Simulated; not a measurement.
# Y2Fe4Se6, r2SCAN: a self-consistent calculation at fixed positions

Program: an electronic-structure code (development build), plane waves with its own PAW datasets. The cell is a known structure type with other elements put in, at an estimated volume. It was generated, and needn't be a real material.

## Input

Lengths are in Å, energies in eV and positions fractional. Keys for the starting density, mixing and convergence are left out.

```yaml
crystal:
  lattice:
    - [4.597229, 5.605755, 0.0]
    - [4.597229, -5.605755, 0.0]
    - [0.0, 0.0, -5.429798]
  atoms:
    - { symbol: "Y", position: [0.6687, 0.3313, 0.75] }
    - { symbol: "Y", position: [0.3313, 0.6687, 0.25] }
    - { symbol: Fe, position: [0.8527, 0.8527, 0.0] }
    - { symbol: Fe, position: [0.1473, 0.1473, 0.5] }
    - { symbol: Fe, position: [0.1473, 0.1473, 0.0] }
    - { symbol: Fe, position: [0.8527, 0.8527, 0.5] }
    - { symbol: Se, position: [0.1178, 0.8822, 0.75] }
    - { symbol: Se, position: [0.8822, 0.1178, 0.25] }
    - { symbol: Se, position: [0.6109, 0.8361, 0.75] }
    - { symbol: Se, position: [0.3891, 0.1639, 0.25] }
    - { symbol: Se, position: [0.8361, 0.6109, 0.25] }
    - { symbol: Se, position: [0.1639, 0.3891, 0.75] }
kpoints:
  mp_grid: { grid: [3, 3, 4], shift: [0.5, 0.5, 0.5] }
magnetization:
  spin_polarized: false
scf:
  occupations: { method: fermi_dirac }
  lower_state_search: "off"
hamiltonian:
  pseudopotentials: { kind: paw }
  xc: r2scan
basis:
  ecutwfc: 500
```

## Result

- Free energy: -58534.0768 eV per cell, -4877.8397 eV per atom (its zero depends on the PAW datasets)
- Energy extrapolated to zero smearing: -58533.8749 eV per cell
- Valence electrons: 182
- k-points at the start of the run: 8
- Spin: not polarised

Electrons near each atom are the smooth valence density's integral over a sphere (radii in Å: Y 1.40, Fe 1.40, Se 1.40). The spheres may overlap, only waves up to 11 Å⁻¹ are summed, and the values aren't ionic charges.

| Atom | Electrons |
|---|---|
| Y 1 | 8.51 |
| Y 2 | 8.51 |
| Fe 3 | 16.27 |
| Fe 4 | 16.27 |
| Fe 5 | 16.27 |
| Fe 6 | 16.27 |
| Se 7 | 15.38 |
| Se 8 | 15.38 |
| Se 9 | 15.30 |
| Se 10 | 15.30 |
| Se 11 | 15.30 |
| Se 12 | 15.30 |

Long-wave Fourier components of the smooth valence density, as its integral over the cell times exp(-iG·r), in electrons:

| h k l | d, Å | Re | Im |
|---|---|---|---|
| 0 1 0 | 7.109 | 41.4 | 0.00 |
| 1 0 0 | 7.109 | 41.4 | 0.00 |
| 1 -1 0 | 5.606 | 60.3 | 0.00 |
| 1 1 0 | 4.597 | -24.6 | 0.00 |
| 0 1 1 | 4.315 | -11.1 | 0.00 |
| 0 1 -1 | 4.315 | 11.1 | 0.00 |
| 1 0 1 | 4.315 | 11.1 | 0.00 |
| 1 0 -1 | 4.315 | -11.1 | 0.00 |
| 1 -1 1 | 3.900 | -13.6 | 0.00 |
| 1 -1 -1 | 3.900 | 13.6 | 0.00 |
| 0 2 0 | 3.555 | -24.9 | 0.00 |
| 2 0 0 | 3.555 | -24.9 | 0.00 |
| 1 -2 0 | 3.462 | 31.3 | 0.00 |
| 2 -1 0 | 3.462 | 31.3 | 0.00 |

This state isn't known to be the ground state.
